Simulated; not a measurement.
# CoO4H4, a composed functional: a self-consistent calculation at fixed positions

Program: an electronic-structure code (development build), plane waves with its own PAW datasets. The system is an isolated atom, molecule or cluster in a periodic box.

## Input

Lengths are in Å, energies in eV and positions fractional. Keys for the starting density, mixing and convergence are left out.

```yaml
crystal:
  lattice:
    - [15.332829, 0.0, 0.0]
    - [0.0, 14.150641, 0.0]
    - [0.0, 0.0, 14.218366]
  atoms:
    - { symbol: Co, position: [0.517150131, 0.444386545, 0.475443034], spin: 3 }
    - { symbol: O, position: [0.561913542, 0.44698737, 0.597837999] }
    - { symbol: H, position: [0.575096243, 0.51024213, 0.620863127] }
    - { symbol: O, position: [0.405842669, 0.38419658, 0.478433729] }
    - { symbol: H, position: [0.351579383, 0.414975006, 0.520270317] }
    - { symbol: O, position: [0.586974888, 0.380951399, 0.391605593] }
    - { symbol: H, position: [0.648420617, 0.414192734, 0.379136873] }
    - { symbol: O, position: [0.500211371, 0.577524707, 0.420403505] }
    - { symbol: H, position: [0.514762668, 0.619048601, 0.469784529] }
kpoints:
  mp_grid: { grid: [1, 1, 1], shift: [0.0, 0.0, 0.0] }
magnetization:
  spin_polarized: true
scf:
  occupations: { method: fermi_dirac, width: 0.0211 }
hamiltonian:
  pseudopotentials: { kind: paw }
  xc: { exchange: r2scan, correlation: pbe }
total_charge: 1
basis:
  ecutwfc: 500
```

## Result

- Free energy: -7455.4960 eV per cell, -828.3884 eV per atom (its zero depends on the PAW datasets)
- Energy extrapolated to zero smearing: -7455.4960 eV per cell
- Valence electrons: 44
- k-points at the start of the run: 1
- Spin: collinear
- Total spin moment of the cell: about 6.0 μB

Electrons near each atom are the smooth valence density's integral over a sphere (radii in Å: Co 1.39, O 0.95, H 0.66). The spheres may overlap, only waves up to 11 Å⁻¹ are summed, and the values aren't ionic charges. The spin moments are the program's own, from other spheres that don't overlap.

| Atom | Electrons | Spin moment, μB |
|---|---|---|
| Co 1 | 16.79 | 2.98 |
| O 2 | 5.72 | 0.23 |
| H 3 | 1.02 | 0.00 |
| O 4 | 5.54 | 0.37 |
| H 5 | 0.72 | 0.00 |
| O 6 | 5.64 | 0.30 |
| H 7 | 0.80 | 0.00 |
| O 8 | 5.64 | 0.27 |
| H 9 | 1.11 | 0.00 |

Long-wave Fourier components of the smooth valence density, as its integral over the cell times exp(-iG·r), in electrons:

| h k l | d, Å | Re | Im |
|---|---|---|---|
| 1 0 0 | 15.333 | -40.3 | 4.26 |
| 0 0 1 | 14.218 | -39.4 | -6.59 |
| 0 1 0 | 14.151 | -37.7 | -13.1 |
| 1 0 1 | 10.426 | 36.9 | 3.09 |
| 1 0 -1 | 10.426 | 35.6 | -8.82 |
| 1 1 0 | 10.399 | 36.0 | 7.24 |
| 1 -1 0 | 10.399 | 33.6 | -15.2 |
| 0 1 1 | 10.030 | 32.3 | 16.6 |
| 0 1 -1 | 10.030 | 35.5 | 6.89 |
| 1 1 1 | 8.394 | -31.1 | -12.7 |
| 1 1 -1 | 8.394 | -32.7 | -1.95 |
| 1 -1 1 | 8.394 | -32.2 | 9.35 |
| 1 -1 -1 | 8.394 | -29.5 | 16.5 |
| 2 0 0 | 7.666 | 30.9 | -7.98 |

This state isn't known to be the ground state.
